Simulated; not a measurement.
# LiZnP, PBE: a self-consistent calculation at fixed positions

Program: an electronic-structure code (development build), plane waves with its own PAW datasets. The cell is strained, with displaced atoms. It was generated, and needn't be a real material.

## Input

Lengths are in Å, energies in eV and positions fractional. Keys for the starting density, mixing and convergence are left out.

```yaml
crystal:
  lattice:
    - [-0.040058, 2.944696, 2.911148]
    - [2.918403, -0.004519, 2.875608]
    - [2.900619, 2.891372, 0.013266]
  atoms:
    - { symbol: Li, position: [0.725103, 0.725256, 0.793716] }
    - { symbol: Zn, position: [0.250543, 0.282475, 0.243975] }
    - { symbol: P, position: [0.986237, 0.000906, 0.964641] }
kpoints:
  mp_grid: { grid: [5, 5, 5], shift: [0.5, 0.5, 0.5] }
magnetization:
  spin_polarized: false
scf:
  occupations: { method: fermi_dirac }
  lower_state_search: "off"
hamiltonian:
  pseudopotentials: { kind: paw }
  xc: pbe
basis:
  ecutwfc: 420
```

## Result

- Free energy: -4280.9356 eV per cell, -1426.9785 eV per atom (its zero depends on the PAW datasets)
- Energy extrapolated to zero smearing: -4280.9356 eV per cell
- Valence electrons: 20
- k-points at the start of the run: 63
- Spin: not polarised

Electrons near each atom are the smooth valence density's integral over a sphere (radii in Å: Li 1.40, Zn 1.40, P 1.39). The spheres may overlap, only waves up to 11 Å⁻¹ are summed, and the values aren't ionic charges.

| Atom | Electrons |
|---|---|
| Li 1 | 2.96 |
| Zn 2 | 11.28 |
| P 3 | 4.61 |

Long-wave Fourier components of the smooth valence density, as the integral over the cell of the density times exp(-iG·r), in electrons:

| h k l | d, Å | Re | Im |
|---|---|---|---|
| 1 0 0 | 3.412 | 2.01 | -6.82 |
| 0 1 0 | 3.357 | 0.17 | -6.80 |
| 1 1 1 | 3.351 | 3.71 | 7.48 |
| 0 0 1 | 3.330 | 3.08 | -6.47 |
| 0 1 1 | 2.929 | -8.32 | 1.99 |
| 1 0 1 | 2.920 | -8.46 | 0.47 |
| 1 1 0 | 2.886 | -8.12 | 1.27 |
| 1 -1 0 | 2.088 | 8.36 | 1.36 |
| 2 1 1 | 2.070 | 8.29 | -0.72 |
| 1 0 -1 | 2.064 | 8.27 | 0.33 |
| 1 2 1 | 2.048 | 7.84 | -2.02 |
| 1 1 2 | 2.048 | 8.23 | -1.06 |
| 0 1 -1 | 2.036 | 7.95 | -0.99 |
| 1 -1 -1 | 1.779 | -0.59 | 4.29 |

This state isn't known to be the ground state.
